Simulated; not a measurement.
# Na2C4Ag2N4, a composed functional: a self-consistent calculation at fixed positions

Program: an electronic-structure code (development build), plane waves with its own PAW datasets. The cell is disordered. It was generated, and needn't be a real material.

## Input

Lengths are in Å, energies in eV and positions fractional. Keys for the starting density, mixing and convergence are left out.

```yaml
crystal:
  lattice:
    - [6.166012, -0.145251, 0.354709]
    - [-0.70207, 6.697718, 1.114987]
    - [-0.010182, -0.801698, 5.732648]
  atoms:
    - { symbol: Na, position: [0.785321, 0.699488, 0.720489] }
    - { symbol: Na, position: [0.014949, 0.204465, 0.654948] }
    - { symbol: C, position: [0.579156, 0.481078, 0.219237] }
    - { symbol: C, position: [0.873276, 0.70908, 0.217366] }
    - { symbol: C, position: [0.389176, 0.494746, 0.555054] }
    - { symbol: C, position: [0.87321, 0.340558, 0.107772] }
    - { symbol: Ag, position: [0.507682, 0.210946, 0.875045] }
    - { symbol: Ag, position: [0.241232, 0.600134, 0.986016] }
    - { symbol: "N", position: [0.17266, 0.212287, 0.184909] }
    - { symbol: "N", position: [0.568682, 0.870704, 0.109168] }
    - { symbol: "N", position: [0.339138, 0.790159, 0.409091] }
    - { symbol: "N", position: [0.858123, 0.030611, 0.239986] }
kpoints:
  mp_grid: { grid: [3, 3, 3], shift: [0.5, 0.5, 0.5] }
magnetization:
  spin_polarized: false
scf:
  occupations: { method: fermi_dirac }
  lower_state_search: "off"
hamiltonian:
  pseudopotentials: { kind: paw }
  xc:
    exchange: { pbe: { weight: 1.0, kappa: 1.23, mu: 0.1881 } }
    correlation: pbe
basis:
  ecutwfc: 420
```

## Result

- Free energy: -20604.9281 eV per cell, -1717.0773 eV per atom (its zero depends on the PAW datasets)
- Energy extrapolated to zero smearing: -20604.8067 eV per cell
- Valence electrons: 92
- k-points at the start of the run: 14
- Spin: not polarised

Electrons near each atom are the smooth valence density's integral over a sphere (radii in Å: Na 1.40, C 1.06, Ag 1.40, N 1.02). The spheres may overlap, only waves up to 11 Å⁻¹ are summed, and the values aren't ionic charges.

| Atom | Electrons |
|---|---|
| Na 1 | 8.12 |
| Na 2 | 8.13 |
| C 3 | 2.99 |
| C 4 | 2.97 |
| C 5 | 3.02 |
| C 6 | 3.01 |
| Ag 7 | 17.75 |
| Ag 8 | 17.74 |
| N 9 | 4.19 |
| N 10 | 4.17 |
| N 11 | 4.13 |
| N 12 | 4.18 |

Long-wave Fourier components of the smooth valence density, as its integral over the cell times exp(-iG·r), in electrons:

| h k l | d, Å | Re | Im |
|---|---|---|---|
| 0 1 0 | 6.776 | -10.0 | -4.34 |
| 1 0 0 | 6.124 | -8.76 | -7.26 |
| 0 0 1 | 5.775 | 25.2 | 6.07 |
| 1 -1 0 | 4.837 | -1.01 | 8.47 |
| 0 1 1 | 4.469 | 1.50 | -5.68 |
| 1 0 1 | 4.338 | -12.1 | -14.0 |
| 0 1 -1 | 4.325 | -16.9 | -0.10 |
| 1 1 0 | 4.298 | 1.40 | 14.8 |
| 1 0 -1 | 4.078 | -9.30 | -3.06 |
| 1 -1 1 | 3.755 | -4.51 | -0.35 |
| 1 -1 -1 | 3.663 | -23.9 | -2.19 |
| 1 1 1 | 3.559 | -9.20 | 15.9 |
| 0 2 0 | 3.388 | -20.8 | -23.2 |
| 1 1 -1 | 3.346 | 7.17 | 27.9 |

This state isn't known to be the ground state.
